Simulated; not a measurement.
# K2O4Cr2H6Au2, RPBE: a self-consistent calculation at fixed positions

Program: an electronic-structure code (development build), plane waves with its own PAW datasets. The cell is a stack of two films. It was generated, and needn't be a real material.

## Input

Lengths are in Å, energies in eV and positions fractional. Keys for the starting density, mixing and convergence are left out.

```yaml
crystal:
  lattice:
    - [3.301964, 0.046208, 0.023507]
    - [-0.808511, -3.056813, -0.032503]
    - [0.136471, 0.167475, 18.953172]
  atoms:
    - { symbol: K, position: [0.290409, 0.853028, 0.099459] }
    - { symbol: K, position: [0.630632, 0.533989, 0.343915] }
    - { symbol: O, position: [0.996022, 0.18999, 0.02396] }
    - { symbol: O, position: [0.358319, 0.763888, 0.2755] }
    - { symbol: O, position: [0.575431, 0.454202, 0.179718] }
    - { symbol: O, position: [0.022829, 0.200883, 0.428125] }
    - { symbol: Cr, position: [0.02564, 0.209683, 0.230392] }
    - { symbol: Cr, position: [0.323736, 0.885115, 0.474105] }
    - { symbol: H, position: [0.344832, 0.359573, 0.575498] }
    - { symbol: H, position: [0.415536, 0.292427, 0.798875] }
    - { symbol: H, position: [0.346573, 0.820293, 0.688213] }
    - { symbol: H, position: [0.367914, 0.78165, 0.934609] }
    - { symbol: H, position: [0.955914, 0.222608, 0.687731] }
    - { symbol: H, position: [0.94512, 0.339627, 0.910043] }
    - { symbol: Au, position: [0.865275, 0.782881, 0.565445] }
    - { symbol: Au, position: [0.842321, 0.780493, 0.813103] }
kpoints:
  mp_grid: { grid: [6, 6, 1], shift: [0.5, 0.0, 0.0] }
magnetization:
  spin_polarized: false
scf:
  occupations: { method: fermi_dirac, width: 0.0148 }
  lower_state_search: "off"
hamiltonian:
  pseudopotentials: { kind: paw }
  xc: rpbe
basis:
  ecutwfc: 420
```

## Result

- Free energy: -38528.9282 eV per cell, -2408.0580 eV per atom (its zero depends on the PAW datasets)
- Energy extrapolated to zero smearing: -38528.9192 eV per cell
- Valence electrons: 114
- k-points at the start of the run: 18
- Spin: not polarised

Electrons near each atom are the smooth valence density's integral over a sphere (radii in Å: K 1.40, O 0.95, Cr 1.40, H 0.66, Au 1.40). The spheres may overlap, only waves up to 11 Å⁻¹ are summed, and the values aren't ionic charges.

| Atom | Electrons |
|---|---|
| K 1 | 8.15 |
| K 2 | 8.59 |
| O 3 | 5.34 |
| O 4 | 5.72 |
| O 5 | 5.59 |
| O 6 | 5.63 |
| Cr 7 | 13.40 |
| Cr 8 | 13.77 |
| H 9 | 0.57 |
| H 10 | 0.58 |
| H 11 | 0.45 |
| H 12 | 0.39 |
| H 13 | 0.45 |
| H 14 | 0.42 |
| Au 15 | 17.97 |
| Au 16 | 17.59 |

Long-wave Fourier components of the smooth valence density, as its integral over the cell times exp(-iG·r), in electrons:

| h k l | d, Å | Re | Im |
|---|---|---|---|
| 0 0 1 | 18.950 | -17.0 | -14.3 |
| 0 0 2 | 9.475 | -1.71 | 0.56 |
| 0 0 3 | 6.316 | -29.4 | 6.27 |
| 0 0 4 | 4.737 | 13.7 | -21.6 |
| 0 0 5 | 3.790 | 16.7 | -10.6 |
| 1 0 0 | 3.180 | 16.6 | 4.46 |
| 0 0 6 | 3.158 | -2.12 | 2.77 |
| 1 0 1 | 3.141 | -16.0 | 7.95 |
| 1 0 -1 | 3.132 | 17.4 | -7.97 |
| 0 1 0 | 3.045 | 10.7 | 19.2 |
| 1 0 2 | 3.023 | -2.47 | -10.8 |
| 0 1 -1 | 3.014 | 14.0 | -16.2 |
| 1 0 -2 | 3.007 | 4.69 | -6.32 |
| 0 1 1 | 2.998 | -22.4 | -7.23 |

This state isn't known to be the ground state.
